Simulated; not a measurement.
# Tl2F6CaSn, a composed functional: a self-consistent calculation at fixed positions

Program: an electronic-structure code (development build), plane waves with its own PAW datasets. The cell is a known structure type with other elements put in, then strained and with its atoms displaced. It was generated, and needn't be a real material.

## Input

Lengths are in Å, energies in eV and positions fractional. Keys for the starting density, mixing and convergence are left out.

```yaml
crystal:
  lattice:
    - [-0.000281, 4.523148, 4.539005]
    - [4.53477, 0.013179, 4.525546]
    - [4.527669, 4.502588, 0.020279]
  atoms:
    - { symbol: Tl, position: [0.24897, 0.226713, 0.233035] }
    - { symbol: Tl, position: [0.729267, 0.737411, 0.779166] }
    - { symbol: F, position: [0.726797, 0.185667, 0.278507] }
    - { symbol: F, position: [0.190314, 0.781576, 0.256588] }
    - { symbol: F, position: [0.266973, 0.770253, 0.757673] }
    - { symbol: F, position: [0.760179, 0.23088, 0.77922] }
    - { symbol: F, position: [0.228917, 0.21807, 0.780542] }
    - { symbol: F, position: [0.795477, 0.739016, 0.227913] }
    - { symbol: Ca, position: [0.509359, 0.518499, 0.466223] }
    - { symbol: Sn, position: [0.982905, 0.009687, 0.9975] }
kpoints:
  mp_grid: { grid: [4, 4, 4], shift: [0.5, 0.5, 0.0] }
magnetization:
  spin_polarized: false
scf:
  occupations: { method: gaussian, width: 0.2107 }
  lower_state_search: "off"
hamiltonian:
  pseudopotentials: { kind: paw }
  xc:
    exchange: { pbe: { weight: 1.0, kappa: 0.98, mu: 0.2149 } }
    correlation: pbe
basis:
  ecutwfc: 420
```

## Result

- Free energy: -35581.2261 eV per cell, -3558.1226 eV per atom (its zero depends on the PAW datasets)
- Energy extrapolated to zero smearing: -35581.2190 eV per cell
- Valence electrons: 92
- k-points at the start of the run: 32
- Spin: not polarised

Electrons near each atom are the smooth valence density's integral over a sphere (radii in Å: Tl 1.40, F 0.96, Ca 1.40, Sn 1.40). The spheres may overlap, only waves up to 11 Å⁻¹ are summed, and the values aren't ionic charges.

| Atom | Electrons |
|---|---|
| Tl 1 | 11.12 |
| Tl 2 | 11.12 |
| F 3 | 6.71 |
| F 4 | 6.71 |
| F 5 | 6.69 |
| F 6 | 6.73 |
| F 7 | 6.71 |
| F 8 | 6.72 |
| Ca 9 | 8.35 |
| Sn 10 | 12.57 |

Long-wave Fourier components of the smooth valence density, as its integral over the cell times exp(-iG·r), in electrons:

| h k l | d, Å | Re | Im |
|---|---|---|---|
| 1 0 0 | 5.232 | 6.03 | 1.73 |
| 1 1 1 | 5.232 | 8.45 | 0.31 |
| 0 1 0 | 5.212 | 10.5 | 0.80 |
| 0 0 1 | 5.201 | 8.77 | -1.58 |
| 0 1 1 | 4.531 | 11.7 | -2.01 |
| 1 1 0 | 4.522 | 11.0 | -1.58 |
| 1 0 1 | 4.506 | 11.8 | -1.19 |
| 2 1 1 | 3.204 | 17.5 | 3.82 |
| 1 2 1 | 3.203 | 19.5 | -0.77 |
| 1 0 -1 | 3.198 | 17.7 | 2.78 |
| 1 -1 0 | 3.198 | 18.3 | -1.98 |
| 1 1 2 | 3.193 | 17.6 | 5.61 |
| 0 1 -1 | 3.180 | 16.9 | -0.25 |
| 2 2 1 | 2.733 | 8.14 | 3.12 |

This state isn't known to be the ground state.
